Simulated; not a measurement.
# La4Sb4Au4, PBEsol: a self-consistent calculation at fixed positions

Program: an electronic-structure code (development build), plane waves with its own PAW datasets. The cell is a known structure type with other elements put in, at an estimated volume, with no exact symmetry. It was generated, and needn't be a real material.

## Input

Lengths are in Å, energies in eV and positions fractional. Keys for the starting density, mixing and convergence are left out.

```yaml
crystal:
  lattice:
    - [2.31733228, 4.00706249, -0.00367952]
    - [-4.63833107, 0.00211044, 0.00076752]
    - [-0.00276189, -0.01369036, 16.66333615]
  atoms:
    - { symbol: La, position: [0.95399, 0.93686, 0.002914] }
    - { symbol: La, position: [0.031947, 0.051838, 0.506187] }
    - { symbol: Sb, position: [0.772309, 0.347202, 0.117454] }
    - { symbol: Sb, position: [0.384811, 0.713672, 0.612585] }
    - { symbol: Sb, position: [0.629834, 0.291439, 0.399722] }
    - { symbol: Sb, position: [0.282619, 0.582588, 0.890734] }
    - { symbol: Au, position: [0.708237, 0.294795, 0.653012] }
    - { symbol: Au, position: [0.421541, 0.648626, 0.140645] }
    - { symbol: Au, position: [0.593158, 0.308619, 0.834459] }
    - { symbol: Au, position: [0.305214, 0.551992, 0.311612] }
    - { symbol: La, position: [0.985084, 0.976635, 0.243525] }
    - { symbol: La, position: [0.03228, 0.941232, 0.722377] }
kpoints:
  mp_grid: { grid: [5, 5, 1], shift: [0.5, 0.0, 0.0] }
magnetization:
  spin_polarized: false
scf:
  occupations: { method: methfessel_paxton, width: 0.2107 }
  lower_state_search: "off"
hamiltonian:
  pseudopotentials: { kind: paw }
  xc: pbesol
basis:
  ecutwfc: 420
```

## Result

- Free energy: -102313.9680 eV per cell, -8526.1640 eV per atom (its zero depends on the PAW datasets)
- Energy extrapolated to zero smearing: -102313.9731 eV per cell
- Valence electrons: 180
- k-points at the start of the run: 13
- Spin: not polarised

Electrons near each atom are the smooth valence density's integral over a sphere (radii in Å: La 1.40, Sb 1.40, Au 1.40). The spheres may overlap, only waves up to 11 Å⁻¹ are summed, and the values aren't ionic charges.

| Atom | Electrons |
|---|---|
| La 1 | 8.22 |
| La 2 | 8.26 |
| Sb 3 | 13.37 |
| Sb 4 | 13.47 |
| Sb 5 | 13.19 |
| Sb 6 | 13.23 |
| Au 7 | 18.15 |
| Au 8 | 18.06 |
| Au 9 | 17.91 |
| Au 10 | 18.00 |
| La 11 | 8.40 |
| La 12 | 8.37 |

Long-wave Fourier components of the smooth valence density, as its integral over the cell times exp(-iG·r), in electrons:

| h k l | d, Å | Re | Im |
|---|---|---|---|
| 0 0 1 | 16.663 | 1.36 | 0.08 |
| 0 0 2 | 8.332 | -20.0 | -11.8 |
| 0 0 3 | 5.554 | 0.15 | 4.59 |
| 0 0 4 | 4.166 | -49.3 | -3.13 |
| 0 1 0 | 4.016 | -29.8 | -11.1 |
| 1 -1 0 | 4.013 | -14.3 | 9.44 |
| 1 0 0 | 4.008 | -26.3 | 2.26 |
| 0 1 -1 | 3.905 | -21.4 | -0.94 |
| 0 1 1 | 3.904 | 3.03 | 17.7 |
| 1 -1 -1 | 3.903 | -18.6 | 15.4 |
| 1 -1 1 | 3.901 | 28.1 | -6.43 |
| 1 0 -1 | 3.898 | 11.3 | 1.28 |
| 1 0 1 | 3.896 | -9.89 | -3.64 |
| 0 1 -2 | 3.619 | -2.27 | 9.47 |

This state isn't known to be the ground state.
